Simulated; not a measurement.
# CdY, r2SCAN: a self-consistent calculation at fixed positions

Program: an electronic-structure code (development build), plane waves with its own PAW datasets. The cell is a known structure type with other elements put in, then strained and with its atoms displaced. It was generated, and needn't be a real material.

## Input

Lengths are in Å, energies in eV and positions fractional. Keys for the starting density, mixing and convergence are left out.

```yaml
crystal:
  lattice:
    - [3.837466, -0.041531, 0.122661]
    - [-0.041531, 3.617304, -0.152592]
    - [0.122661, -0.152592, 3.962774]
  atoms:
    - { symbol: Cd, position: [0.481997, 0.410746, 0.473234] }
    - { symbol: "Y", position: [0.967098, 0.926528, 0.996646] }
kpoints:
  mp_grid: { grid: [5, 5, 5], shift: [0.0, 0.0, 0.5] }
magnetization:
  spin_polarized: false
scf:
  occupations: { method: gaussian, width: 0.0249 }
  lower_state_search: "off"
hamiltonian:
  pseudopotentials: { kind: paw }
  xc: r2scan
basis:
  ecutwfc: 500
```

## Result

- Free energy: -12128.5858 eV per cell, -6064.2929 eV per atom (its zero depends on the PAW datasets)
- Energy extrapolated to zero smearing: -12128.5853 eV per cell
- Valence electrons: 31
- k-points at the start of the run: 63
- Spin: not polarised

Electrons near each atom are the smooth valence density's integral over a sphere (radii in Å: Cd 1.40, Y 1.40). The spheres may overlap, only waves up to 11 Å⁻¹ are summed, and the values aren't ionic charges.

| Atom | Electrons |
|---|---|
| Cd 1 | 18.81 |
| Y 2 | 8.74 |

Long-wave Fourier components of the smooth valence density, as the integral over the cell of the density times exp(-iG·r), in electrons:

| h k l | d, Å | Re | Im |
|---|---|---|---|
| 0 0 1 | 3.947 | -8.74 | -2.51 |
| 1 0 0 | 3.831 | -8.98 | -0.39 |
| 0 1 0 | 3.608 | -7.18 | -5.25 |
| 1 0 1 | 2.838 | 17.1 | 4.68 |
| 0 1 -1 | 2.775 | 16.0 | 6.86 |
| 1 0 -1 | 2.668 | 16.7 | 0.14 |
| 1 -1 0 | 2.651 | 15.3 | -6.44 |
| 1 1 0 | 2.603 | 12.8 | 10.2 |
| 0 1 1 | 2.564 | 12.6 | 9.90 |
| 1 -1 1 | 2.312 | -6.70 | 2.11 |
| 1 1 -1 | 2.189 | -6.14 | -2.85 |
| 1 1 1 | 2.157 | -4.08 | -5.34 |
| 1 -1 -1 | 2.105 | -4.84 | 4.74 |
| 0 0 2 | 1.974 | 11.4 | 3.11 |

This state isn't known to be the ground state.
